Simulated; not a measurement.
# AlSn3, r2SCAN: a self-consistent calculation at fixed positions

Program: an electronic-structure code (development build), plane waves with its own PAW datasets. The cell is a known structure type with other elements put in, at an estimated volume. It was generated, and needn't be a real material.

## Input

Lengths are in Å, energies in eV and positions fractional. Keys for the starting density, mixing and convergence are left out.

```yaml
crystal:
  lattice:
    - [4.525271, 0.0, 0.0]
    - [0.0, 4.525271, 0.0]
    - [0.0, 0.0, 4.525271]
  atoms:
    - { symbol: Al, position: [0.0, 0.0, 0.0] }
    - { symbol: Sn, position: [0.0, 0.5, 0.5] }
    - { symbol: Sn, position: [0.5, 0.0, 0.5] }
    - { symbol: Sn, position: [0.5, 0.5, 0.0] }
kpoints:
  mp_grid: { grid: [4, 4, 4], shift: [0.5, 0.5, 0.5] }
magnetization:
  spin_polarized: false
scf:
  occupations: { method: fermi_dirac }
  lower_state_search: "off"
hamiltonian:
  pseudopotentials: { kind: paw }
  xc: r2scan
basis:
  ecutwfc: 500
```

## Result

- Free energy: -18655.0474 eV per cell, -4663.7618 eV per atom (its zero depends on the PAW datasets)
- Energy extrapolated to zero smearing: -18655.0265 eV per cell
- Valence electrons: 45
- k-points at the start of the run: 4
- Spin: not polarised

Electrons near each atom are the smooth valence density's integral over a sphere (radii in Å: Al 1.40, Sn 1.40). The spheres may overlap, only waves up to 11 Å⁻¹ are summed, and the values aren't ionic charges.

| Atom | Electrons |
|---|---|
| Al 1 | 1.82 |
| Sn 2 | 12.22 |
| Sn 3 | 12.22 |
| Sn 4 | 12.22 |

Long-wave Fourier components of the smooth valence density, as its integral over the cell times exp(-iG·r), in electrons:

| h k l | d, Å | Re | Im |
|---|---|---|---|
| 0 0 1 | 4.525 | -9.25 | 0.00 |
| 0 1 0 | 4.525 | -9.25 | 0.00 |
| 1 0 0 | 4.525 | -9.25 | 0.00 |
| 0 1 1 | 3.200 | -7.99 | 0.00 |
| 0 1 -1 | 3.200 | -7.99 | 0.00 |
| 1 0 1 | 3.200 | -7.99 | 0.00 |
| 1 0 -1 | 3.200 | -7.99 | 0.00 |
| 1 1 0 | 3.200 | -7.99 | 0.00 |
| 1 -1 0 | 3.200 | -7.99 | 0.00 |
| 1 1 1 | 2.613 | 21.6 | 0.00 |
| 1 1 -1 | 2.613 | 21.6 | 0.00 |
| 1 -1 1 | 2.613 | 21.6 | 0.00 |
| 1 -1 -1 | 2.613 | 21.6 | 0.00 |
| 0 0 2 | 2.263 | 18.2 | 0.00 |

This state isn't known to be the ground state.
